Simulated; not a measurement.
# Gd6Cl5P3, LDA: a self-consistent calculation at fixed positions

Program: an electronic-structure code (development build), plane waves with its own PAW datasets. The cell is a known structure type with other elements put in, at an estimated volume. It was generated, and needn't be a real material.

## Input

Lengths are in Å, energies in eV and positions fractional. Keys for the starting density, mixing and convergence are left out.

```yaml
crystal:
  lattice:
    - [0.0, 3.83415, 0.0]
    - [8.653776, -1.917075, 0.0]
    - [-0.417941, 1.917075, -10.443357]
  atoms:
    - { symbol: Gd, position: [0.68483, 0.82338, 0.45372] }
    - { symbol: Gd, position: [0.31517, 0.17662, 0.54628] }
    - { symbol: Cl, position: [0.6265, 0.3805, 0.1275] }
    - { symbol: Cl, position: [0.3735, 0.6195, 0.8725] }
    - { symbol: Cl, position: [0.255, 0.7492, 0.2392] }
    - { symbol: Cl, position: [0.745, 0.2508, 0.7608] }
    - { symbol: Gd, position: [0.04651, 0.43185, 0.33883] }
    - { symbol: Gd, position: [0.95349, 0.56815, 0.66117] }
    - { symbol: P, position: [0.124, 0.877, 0.629] }
    - { symbol: P, position: [0.876, 0.123, 0.371] }
    - { symbol: P, position: [0.5, 0.5, 0.5] }
    - { symbol: Cl, position: [0.0, 0.0, 0.0] }
    - { symbol: Gd, position: [0.4308, 0.07692, 0.21532] }
    - { symbol: Gd, position: [0.5692, 0.92308, 0.78468] }
kpoints:
  mp_grid: { grid: [5, 2, 2], shift: [0.0, 0.5, 0.0] }
magnetization:
  spin_polarized: false
scf:
  occupations: { method: cold, width: 0.0126 }
  lower_state_search: "off"
hamiltonian:
  pseudopotentials: { kind: paw }
  xc: lda
basis:
  ecutwfc: 420
```

## Result

- Free energy: -62141.7703 eV per cell, -4438.6979 eV per atom (its zero depends on the PAW datasets)
- Energy extrapolated to zero smearing: -62141.7703 eV per cell
- Valence electrons: 158
- k-points at the start of the run: 10
- Spin: not polarised

Electrons near each atom are the smooth valence density's integral over a sphere (radii in Å: Gd 1.40, Cl 1.28, P 1.39). The spheres may overlap, only waves up to 11 Å⁻¹ are summed, and the values aren't ionic charges.

| Atom | Electrons |
|---|---|
| Gd 1 | 15.97 |
| Gd 2 | 15.97 |
| Cl 3 | 6.16 |
| Cl 4 | 6.16 |
| Cl 5 | 6.17 |
| Cl 6 | 6.17 |
| Gd 7 | 15.98 |
| Gd 8 | 15.98 |
| P 9 | 4.96 |
| P 10 | 4.96 |
| P 11 | 4.89 |
| Cl 12 | 6.17 |
| Gd 13 | 15.98 |
| Gd 14 | 15.98 |

Long-wave Fourier components of the smooth valence density, as its integral over the cell times exp(-iG·r), in electrons:

| h k l | d, Å | Re | Im |
|---|---|---|---|
| 0 0 1 | 10.443 | -37.6 | 0.00 |
| 0 1 0 | 8.647 | 12.8 | 0.00 |
| 0 1 -1 | 6.795 | 23.1 | 0.00 |
| 0 1 1 | 6.533 | -7.79 | 0.00 |
| 0 0 2 | 5.222 | -17.0 | 0.00 |
| 0 1 -2 | 4.551 | 10.2 | 0.00 |
| 0 1 2 | 4.393 | -8.43 | 0.00 |
| 0 2 0 | 4.323 | 15.5 | 0.00 |
| 0 2 -1 | 4.052 | 6.41 | 0.00 |
| 0 2 1 | 3.939 | 14.4 | 0.00 |
| 1 0 0 | 3.690 | -9.40 | 0.00 |
| 1 -1 1 | 3.690 | -9.40 | 0.00 |
| 1 0 1 | 3.679 | -18.8 | 0.00 |
| 1 -1 0 | 3.679 | -18.8 | 0.00 |

This state isn't known to be the ground state.
